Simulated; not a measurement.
# ZnF6Ni, PBE: a self-consistent calculation at fixed positions

Program: an electronic-structure code (development build), plane waves with its own PAW datasets. The cell is a known structure type with other elements put in, then strained and with its atoms displaced. It was generated, and needn't be a real material.

## Input

Lengths are in Å, energies in eV and positions fractional. Keys for the starting density, mixing and convergence are left out.

```yaml
crystal:
  lattice:
    - [5.030477, 0.091414, 0.077346]
    - [-2.436072, 4.175616, -0.079157]
    - [-2.420633, 1.320172, 4.192601]
  atoms:
    - { symbol: Zn, position: [0.499351, 0.510314, 0.497611] }
    - { symbol: F, position: [0.420364, 0.984722, 0.246419] }
    - { symbol: F, position: [0.020127, 0.184264, 0.248415] }
    - { symbol: F, position: [0.80339, 0.57103, 0.253876] }
    - { symbol: F, position: [0.585699, 0.018278, 0.756844] }
    - { symbol: F, position: [0.980658, 0.804454, 0.754028] }
    - { symbol: F, position: [0.198612, 0.416205, 0.749527] }
    - { symbol: Ni, position: [0.001062, 0.007993, 0.994868] }
kpoints:
  mp_grid: { grid: [4, 5, 4], shift: [0.5, 0.0, 0.0] }
magnetization:
  spin_polarized: false
scf:
  occupations: { method: fermi_dirac }
  lower_state_search: "off"
hamiltonian:
  pseudopotentials: { kind: paw }
  xc: pbe
basis:
  ecutwfc: 420
```

## Result

- Free energy: -14005.0126 eV per cell, -1750.6266 eV per atom (its zero depends on the PAW datasets)
- Energy extrapolated to zero smearing: -14005.0052 eV per cell
- Valence electrons: 72
- k-points at the start of the run: 40
- Spin: not polarised

Electrons near each atom are the smooth valence density's integral over a sphere (radii in Å: Zn 1.40, F 0.96, Ni 1.38). The spheres may overlap, only waves up to 11 Å⁻¹ are summed, and the values aren't ionic charges.

| Atom | Electrons |
|---|---|
| Zn 1 | 10.75 |
| F 2 | 6.61 |
| F 3 | 6.67 |
| F 4 | 6.60 |
| F 5 | 6.61 |
| F 6 | 6.65 |
| F 7 | 6.64 |
| Ni 8 | 18.76 |

Long-wave Fourier components of the smooth valence density, as its integral over the cell times exp(-iG·r), in electrons:

| h k l | d, Å | Re | Im |
|---|---|---|---|
| 0 0 1 | 4.243 | 5.96 | 0.33 |
| 1 0 0 | 4.173 | 11.0 | 0.02 |
| 0 1 0 | 4.029 | 11.3 | -0.51 |
| 1 -1 -1 | 3.986 | 11.4 | -0.44 |
| 1 -1 0 | 3.596 | 19.9 | 1.03 |
| 1 0 -1 | 3.585 | 19.1 | -0.74 |
| 0 1 1 | 3.484 | 19.4 | -0.86 |
| 1 0 1 | 2.598 | 23.1 | 0.48 |
| 0 1 -1 | 2.565 | 23.8 | -1.46 |
| 2 -1 -1 | 2.513 | 5.80 | 0.82 |
| 1 -1 -2 | 2.503 | 21.9 | 0.28 |
| 1 1 0 | 2.494 | 7.13 | -1.08 |
| 1 -2 -1 | 2.416 | 6.91 | 2.69 |
| 1 -1 1 | 2.220 | -0.60 | 0.49 |

This state isn't known to be the ground state.
